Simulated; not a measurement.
# IOs, r2SCAN: a self-consistent calculation at fixed positions

Program: an electronic-structure code (development build), plane waves with its own PAW datasets. The cell is a known structure type with other elements put in, then strained and with its atoms displaced. It was generated, and needn't be a real material.

## Input

Lengths are in Å, energies in eV and positions fractional. Keys for the starting density, mixing and convergence are left out.

```yaml
crystal:
  lattice:
    - [-0.003484, 3.044791, 3.034599]
    - [3.02925, -0.001345, 3.03246]
    - [3.037389, 3.050791, -0.009484]
  atoms:
    - { symbol: I, position: [0.0763, 0.937116, 0.967378] }
    - { symbol: Os, position: [0.562477, 0.491143, 0.49047] }
kpoints:
  mp_grid: { grid: [5, 5, 5], shift: [0.0, 0.5, 0.5] }
magnetization:
  spin_polarized: false
scf:
  occupations: { method: fermi_dirac }
  lower_state_search: "off"
hamiltonian:
  pseudopotentials: { kind: paw }
  xc: r2scan
basis:
  ecutwfc: 500
```

## Result

- Free energy: -18921.0474 eV per cell, -9460.5237 eV per atom (its zero depends on the PAW datasets)
- Energy extrapolated to zero smearing: -18921.0113 eV per cell
- Valence electrons: 33
- k-points at the start of the run: 63
- Spin: not polarised

Electrons near each atom are the smooth valence density's integral over a sphere (radii in Å: I 1.40, Os 1.40). The spheres may overlap, only waves up to 11 Å⁻¹ are summed, and the values aren't ionic charges.

| Atom | Electrons |
|---|---|
| I 1 | 14.97 |
| Os 2 | 14.43 |

Long-wave Fourier components of the smooth valence density, as its integral over the cell times exp(-iG·r), in electrons:

| h k l | d, Å | Re | Im |
|---|---|---|---|
| 0 0 1 | 3.520 | 0.58 | 1.70 |
| 1 0 0 | 3.511 | 0.32 | -1.21 |
| 0 1 0 | 3.507 | -0.04 | 3.82 |
| 1 1 1 | 3.505 | 1.16 | 4.28 |
| 1 0 1 | 3.049 | 18.4 | -5.75 |
| 1 1 0 | 3.038 | 18.7 | -3.90 |
| 0 1 1 | 3.035 | 17.5 | 6.72 |
| 0 1 -1 | 2.155 | 12.9 | 1.31 |
| 1 1 2 | 2.152 | 12.5 | 0.96 |
| 1 0 -1 | 2.151 | 10.8 | -7.07 |
| 2 1 1 | 2.149 | 11.2 | -6.16 |
| 1 -1 0 | 2.149 | 9.88 | -7.98 |
| 1 2 1 | 2.143 | 11.9 | 2.15 |
| 1 0 2 | 1.840 | 1.56 | 0.79 |

This state isn't known to be the ground state.
